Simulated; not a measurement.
# Zn2Hg2Cs2, r2SCAN: a self-consistent calculation at fixed positions

Program: an electronic-structure code (development build), plane waves with its own PAW datasets. The cell is a known structure type with other elements put in, at an estimated volume. It was generated, and needn't be a real material.

## Input

Lengths are in Å, energies in eV and positions fractional. Keys for the starting density, mixing and convergence are left out.

```yaml
crystal:
  lattice:
    - [4.956707, 0.0, 0.0]
    - [-2.478354, 4.292636, 0.0]
    - [0.0, 0.0, 10.037306]
  atoms:
    - { symbol: Zn, position: [0.3333, 0.6667, 0.75] }
    - { symbol: Zn, position: [0.6666, 0.3333, 0.25] }
    - { symbol: Hg, position: [0.3333, 0.6667, 0.25] }
    - { symbol: Hg, position: [0.6666, 0.3333, 0.75] }
    - { symbol: Cs, position: [0.0, 0.0, 0.0] }
    - { symbol: Cs, position: [0.0, 0.0, 0.5] }
kpoints:
  mp_grid: { grid: [4, 4, 2], shift: [0.0, 0.0, 0.0] }
magnetization:
  spin_polarized: false
scf:
  occupations: { method: cold, width: 0.0513 }
  lower_state_search: "off"
hamiltonian:
  pseudopotentials: { kind: paw }
  xc: r2scan
basis:
  ecutwfc: 500
```

## Result

- Free energy: -45679.1302 eV per cell, -7613.1884 eV per atom (its zero depends on the PAW datasets)
- Energy extrapolated to zero smearing: -45679.1277 eV per cell
- Valence electrons: 82
- k-points at the start of the run: 14
- Spin: not polarised

Electrons near each atom are the smooth valence density's integral over a sphere (radii in Å: Zn 1.40, Hg 1.40, Cs 1.40). The spheres may overlap, only waves up to 11 Å⁻¹ are summed, and the values aren't ionic charges.

| Atom | Electrons |
|---|---|
| Zn 1 | 10.99 |
| Zn 2 | 10.99 |
| Hg 3 | 18.57 |
| Hg 4 | 18.57 |
| Cs 5 | 6.71 |
| Cs 6 | 6.71 |

Long-wave Fourier components of the smooth valence density, as its integral over the cell times exp(-iG·r), in electrons:

| h k l | d, Å | Re | Im |
|---|---|---|---|
| 0 0 2 | 5.019 | -42.9 | 0.00 |
| 0 1 0 | 4.293 | -15.5 | 0.00 |
| 1 0 0 | 4.293 | -15.5 | -0.01 |
| 1 -1 0 | 4.293 | -15.5 | -0.01 |
| 0 1 1 | 3.947 | 9.48 | 0.00 |
| 0 1 -1 | 3.947 | -9.48 | 0.00 |
| 1 0 1 | 3.947 | -9.48 | 0.00 |
| 1 0 -1 | 3.947 | 9.48 | 0.00 |
| 1 -1 1 | 3.947 | 9.48 | 0.00 |
| 1 -1 -1 | 3.947 | -9.48 | 0.00 |
| 0 1 2 | 3.262 | 29.1 | 0.00 |
| 0 1 -2 | 3.262 | 29.1 | 0.00 |
| 1 0 2 | 3.262 | 29.1 | 0.01 |
| 1 0 -2 | 3.262 | 29.1 | 0.01 |

This state isn't known to be the ground state.
